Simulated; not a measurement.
# RbO2V3, PBE with spin-orbit coupling: a self-consistent calculation at fixed positions

Program: an electronic-structure code (development build), plane waves with its own PAW datasets. The cell is a known structure type with other elements put in, at an estimated volume. It was generated, and needn't be a real material.

## Input

Lengths are in Å, energies in eV and positions fractional. Keys for the starting density, mixing and convergence are left out.

```yaml
crystal:
  lattice:
    - [2.617763, 4.534095, 0.0]
    - [-2.617763, 4.534095, 0.0]
    - [0.0, 0.0, 5.426996]
  atoms:
    - { symbol: Rb, position: [0.0, 0.0, 0.5] }
    - { symbol: O, position: [0.3333, 0.3334, 0.19] }
    - { symbol: O, position: [0.6667, 0.6666, 0.81] }
    - { symbol: V, position: [0.5, 0.0, 0.0], spin: 2, spin_axis: [0.0, 0.0, 1.0] }
    - { symbol: V, position: [0.5, 0.5, 0.0], spin: 2, spin_axis: [0.0, 0.0, 1.0] }
    - { symbol: V, position: [0.0, 0.5, 0.0], spin: 2, spin_axis: [0.0, 0.0, 1.0] }
kpoints:
  mp_grid: { grid: [4, 4, 4], shift: [0.0, 0.0, 0.0] }
magnetization:
  noncollinear: true
  spin_orbit: true
scf:
  occupations: { method: gaussian, width: 0.0541 }
hamiltonian:
  pseudopotentials: { kind: paw_fr }
  xc: pbe
basis:
  ecutwfc: 420
```

## Result

- Free energy: -13138.4120 eV per cell, -2189.7353 eV per atom (its zero depends on the PAW datasets)
- Energy extrapolated to zero smearing: -13138.4089 eV per cell
- Valence electrons: 60
- k-points at the start of the run: 24
- Spin: spinor wavefunctions
- Total spin moment of the cell: about (0.0, 0.0, 0.0) μB

Electrons near each atom are the smooth valence density's integral over a sphere (radii in Å: Rb 1.40, O 0.95, V 1.40). The spheres may overlap, only waves up to 11 Å⁻¹ are summed, and the values aren't ionic charges. The spin moments are the program's own, under a smooth weight round each atom that overlaps its neighbours', so an atom can show some of a neighbour's spin and they needn't add up to the total.

| Atom | Electrons | Spin moment (x, y, z), μB |
|---|---|---|
| Rb 1 | 7.47 | 0.00, 0.00, 0.00 |
| O 2 | 5.85 | 0.00, 0.00, 0.00 |
| O 3 | 5.85 | 0.00, 0.00, 0.00 |
| V 4 | 12.93 | -1.03, 0.59, 0.03 |
| V 5 | 12.93 | 1.02, 0.59, -0.01 |
| V 6 | 12.93 | 0.00, -1.18, -0.01 |

Long-wave Fourier components of the smooth valence density, as its integral over the cell times exp(-iG·r), in electrons:

| h k l | d, Å | Re | Im |
|---|---|---|---|
| 0 0 1 | 5.427 | 30.7 | 0.00 |
| 0 1 0 | 4.534 | -9.53 | 0.00 |
| 1 0 0 | 4.534 | -9.53 | 0.00 |
| 1 1 0 | 4.534 | -9.53 | 0.00 |
| 0 1 1 | 3.479 | -23.4 | 0.00 |
| 0 1 -1 | 3.479 | -8.15 | 0.00 |
| 1 0 1 | 3.479 | -23.4 | 0.00 |
| 1 0 -1 | 3.479 | -8.15 | 0.00 |
| 1 1 1 | 3.479 | -8.15 | 0.00 |
| 1 1 -1 | 3.479 | -23.4 | 0.00 |
| 0 0 2 | 2.713 | 21.0 | 0.00 |
| 1 2 0 | 2.618 | 4.20 | 0.00 |
| 1 -1 0 | 2.618 | 4.20 | 0.00 |
| 2 1 0 | 2.618 | 4.20 | 0.00 |

This state isn't known to be the ground state.
